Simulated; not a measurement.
# K2TeBr6, r2SCAN: a self-consistent calculation at fixed positions

Program: an electronic-structure code (development build), plane waves with its own PAW datasets. The cell is strained, with displaced atoms. It was generated, and needn't be a real material.

## Input

Lengths are in Å, energies in eV and positions fractional. Keys for the starting density, mixing and convergence are left out.

```yaml
crystal:
  lattice:
    - [0.088248, 5.328469, 5.242055]
    - [5.321664, 0.007652, 5.322651]
    - [5.375082, 5.462483, -0.045766]
  atoms:
    - { symbol: K, position: [0.189859, 0.276658, 0.251941] }
    - { symbol: K, position: [0.741727, 0.765313, 0.72714] }
    - { symbol: Te, position: [0.978682, 0.044581, 0.983659] }
    - { symbol: Br, position: [0.733644, 0.249309, 0.281581] }
    - { symbol: Br, position: [0.270653, 0.735084, 0.234489] }
    - { symbol: Br, position: [0.270582, 0.761661, 0.746796] }
    - { symbol: Br, position: [0.72135, 0.272476, 0.729784] }
    - { symbol: Br, position: [0.258892, 0.252055, 0.740191] }
    - { symbol: Br, position: [0.755131, 0.747148, 0.230345] }
kpoints:
  mp_grid: { grid: [3, 3, 3], shift: [0.5, 0.0, 0.5] }
magnetization:
  spin_polarized: false
scf:
  occupations: { method: fermi_dirac, width: 0.0274 }
  lower_state_search: "off"
hamiltonian:
  pseudopotentials: { kind: paw }
  xc: r2scan
basis:
  ecutwfc: 500
```

## Result

- Free energy: -26846.7212 eV per cell, -2982.9690 eV per atom (its zero depends on the PAW datasets)
- Energy extrapolated to zero smearing: -26846.7212 eV per cell
- Valence electrons: 76
- k-points at the start of the run: 14
- Spin: not polarised

Electrons near each atom are the smooth valence density's integral over a sphere (radii in Å: K 1.40, Te 1.40, Br 1.40). The spheres may overlap, only waves up to 11 Å⁻¹ are summed, and the values aren't ionic charges.

| Atom | Electrons |
|---|---|
| K 1 | 7.78 |
| K 2 | 7.77 |
| Te 3 | 13.77 |
| Br 4 | 6.07 |
| Br 5 | 6.02 |
| Br 6 | 6.05 |
| Br 7 | 6.04 |
| Br 8 | 6.09 |
| Br 9 | 6.06 |

Long-wave Fourier components of the smooth valence density, as its integral over the cell times exp(-iG·r), in electrons:

| h k l | d, Å | Re | Im |
|---|---|---|---|
| 0 0 1 | 6.246 | 11.3 | 1.33 |
| 1 1 1 | 6.177 | 12.1 | -0.81 |
| 0 1 0 | 6.165 | 11.4 | -3.43 |
| 1 0 0 | 6.042 | 12.5 | 2.22 |
| 1 0 1 | 5.389 | 9.81 | -2.95 |
| 1 1 0 | 5.304 | 9.24 | -3.10 |
| 0 1 1 | 5.303 | 9.20 | 1.94 |
| 1 1 2 | 3.831 | 14.7 | 4.39 |
| 0 1 -1 | 3.826 | 13.7 | -4.20 |
| 1 2 1 | 3.763 | 14.2 | -1.61 |
| 1 0 -1 | 3.737 | 14.2 | 1.89 |
| 2 1 1 | 3.736 | 13.5 | 2.82 |
| 1 -1 0 | 3.731 | 13.0 | 7.45 |
| 1 0 2 | 3.284 | 10.2 | 3.70 |

This state isn't known to be the ground state.
